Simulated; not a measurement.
# Sr2PdO3, r2SCAN: a self-consistent calculation at fixed positions

Program: an electronic-structure code (development build), plane waves with its own PAW datasets. The cell matches entry 1008073 of the Crystallography Open Database, at 1.040 times its volume per atom.

## Input

Lengths are in Å, energies in eV and positions fractional. Keys for the starting density, mixing and convergence are left out.

```yaml
crystal:
  lattice:
    - [-2.01134629, 1.79551921, 6.50521067]
    - [2.01134629, -1.79551921, 6.50521067]
    - [2.01134629, 1.79551921, -6.50521067]
  atoms:
    - { symbol: Sr, position: [0.355, 0.355, 0.0] }
    - { symbol: Sr, position: [0.645, 0.645, 0.0] }
    - { symbol: Pd, position: [0.0, 0.0, 0.0] }
    - { symbol: O, position: [0.0, 0.5, 0.5] }
    - { symbol: O, position: [0.16, 0.16, 0.0] }
    - { symbol: O, position: [0.84, 0.84, 0.0] }
kpoints:
  mp_grid: { grid: [5, 5, 7], shift: [0.5, 0.5, 0.0] }
magnetization:
  spin_polarized: false
scf:
  occupations: { method: fermi_dirac }
  lower_state_search: "off"
hamiltonian:
  pseudopotentials: { kind: paw }
  xc: r2scan
basis:
  ecutwfc: 500
```

## Result

- Free energy: -15807.5851 eV per cell, -2634.5975 eV per atom (its zero depends on the PAW datasets)
- Energy extrapolated to zero smearing: -15807.5813 eV per cell
- Valence electrons: 56
- k-points at the start of the run: 88
- Spin: not polarised

Electrons near each atom are the smooth valence density's integral over a sphere (radii in Å: Sr 1.40, Pd 1.40, O 0.95). The spheres may overlap, only waves up to 11 Å⁻¹ are summed, and the values aren't ionic charges.

| Atom | Electrons |
|---|---|
| Sr 1 | 8.07 |
| Sr 2 | 8.07 |
| Pd 3 | 17.56 |
| O 4 | 5.74 |
| O 5 | 5.64 |
| O 6 | 5.64 |

Long-wave Fourier components of the smooth valence density, as its integral over the cell times exp(-iG·r), in electrons:

| h k l | d, Å | Re | Im |
|---|---|---|---|
| 1 1 -1 | 6.505 | 13.0 | 0.00 |
| 0 1 0 | 3.843 | 6.66 | 0.00 |
| 1 0 -1 | 3.843 | 6.66 | 0.00 |
| 0 1 -1 | 3.462 | 16.2 | 0.00 |
| 1 0 0 | 3.462 | 16.2 | 0.00 |
| 2 2 -2 | 3.253 | 1.95 | 0.00 |
| 1 2 -1 | 2.949 | 6.38 | 0.00 |
| 2 1 -2 | 2.949 | 6.38 | 0.00 |
| 1 2 -2 | 2.766 | 14.2 | 0.00 |
| 2 1 -1 | 2.766 | 14.2 | 0.00 |
| 0 0 1 | 2.679 | 22.7 | 0.00 |
| 1 -1 0 | 2.679 | 22.7 | 0.00 |
| 0 2 -1 | 2.477 | 0.64 | 0.00 |
| 1 1 0 | 2.477 | 0.64 | 0.00 |

This state isn't known to be the ground state.
